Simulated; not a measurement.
# Mn6Ir2, PBEsol +U: a self-consistent calculation at fixed positions

Program: an electronic-structure code (development build), plane waves with its own PAW datasets. The cell is a known structure type with other elements put in, then strained and with its atoms displaced. It was generated, and needn't be a real material.

## Input

Lengths are in Å, energies in eV and positions fractional. Keys for the starting density, mixing and convergence are left out.

```yaml
crystal:
  lattice:
    - [4.349159, -0.007978, 0.00572]
    - [-2.181489, 3.785398, 0.001768]
    - [0.010346, 0.009667, 7.910868]
  atoms:
    - { symbol: Mn, position: [0.331143, 0.65485, 0.583005] }
    - { symbol: Mn, position: [0.659459, 0.343381, 0.085107] }
    - { symbol: Mn, position: [0.340956, 0.671719, 0.916955] }
    - { symbol: Mn, position: [0.671407, 0.316386, 0.420124] }
    - { symbol: Mn, position: [0.991583, 0.980613, 0.243986] }
    - { symbol: Mn, position: [0.998217, 0.004449, 0.760836] }
    - { symbol: Ir, position: [0.333972, 0.660392, 0.250486] }
    - { symbol: Ir, position: [0.664154, 0.327309, 0.743092] }
kpoints:
  mp_grid: { grid: [5, 5, 3], shift: [0.0, 0.0, 0.5] }
magnetization:
  spin_polarized: false
scf:
  occupations: { method: fermi_dirac, width: 0.0188 }
  lower_state_search: "off"
hamiltonian:
  pseudopotentials: { kind: paw }
  xc: pbesol
  hubbard:
    projectors: all-electron-ortho-atomic
    sites: [{ species: Mn, l: d, u_eff: 1.14 }]
basis:
  ecutwfc: 420
```

## Result

- Free energy: -46794.3399 eV per cell, -5849.2925 eV per atom (its zero depends on the PAW datasets)
- Energy extrapolated to zero smearing: -46794.3301 eV per cell
- Valence electrons: 124
- k-points at the start of the run: 38
- Spin: not polarised

Electrons near each atom are the smooth valence density's integral over a sphere (radii in Å: Mn 1.40, Ir 1.40). The spheres may overlap, only waves up to 11 Å⁻¹ are summed, and the values aren't ionic charges.

| Atom | Electrons |
|---|---|
| Mn 1 | 14.29 |
| Mn 2 | 14.28 |
| Mn 3 | 14.28 |
| Mn 4 | 14.31 |
| Mn 5 | 14.46 |
| Mn 6 | 14.45 |
| Ir 7 | 15.93 |
| Ir 8 | 15.93 |

Eigenvalues of the Hubbard occupation matrices (for one spin):

- Mn 1 3d: 0.50 0.51 0.62 0.65 0.66
- Mn 2 3d: 0.46 0.50 0.63 0.67 0.68
- Mn 3 3d: 0.47 0.48 0.63 0.68 0.68
- Mn 4 3d: 0.49 0.51 0.62 0.66 0.66
- Mn 5 3d: 0.56 0.57 0.59 0.59 0.62
- Mn 6 3d: 0.56 0.57 0.59 0.60 0.61

Long-wave Fourier components of the smooth valence density, as the integral over the cell of the density times exp(-iG·r), in electrons:

| h k l | d, Å | Re | Im |
|---|---|---|---|
| 0 0 1 | 7.911 | 0.53 | 0.05 |
| 0 0 2 | 3.955 | -24.2 | -0.68 |
| 0 1 0 | 3.781 | -12.0 | 0.18 |
| 1 -1 0 | 3.776 | -11.1 | 0.78 |
| 1 0 0 | 3.764 | -12.6 | 0.79 |
| 0 1 1 | 3.415 | 2.64 | 2.29 |
| 1 -1 1 | 3.409 | 1.99 | -1.10 |
| 0 1 -1 | 3.408 | -0.75 | 1.53 |
| 1 -1 -1 | 3.406 | 4.41 | -0.64 |
| 1 0 1 | 3.404 | 0.85 | -0.80 |
| 1 0 -1 | 3.394 | -0.09 | -0.35 |
| 0 1 2 | 2.737 | -20.8 | 2.20 |
| 1 -1 2 | 2.733 | -22.1 | -0.75 |
| 1 0 2 | 2.732 | -19.8 | 0.82 |

This state isn't known to be the ground state. Spin polarisation was switched off, and a magnetic state may lie much lower.
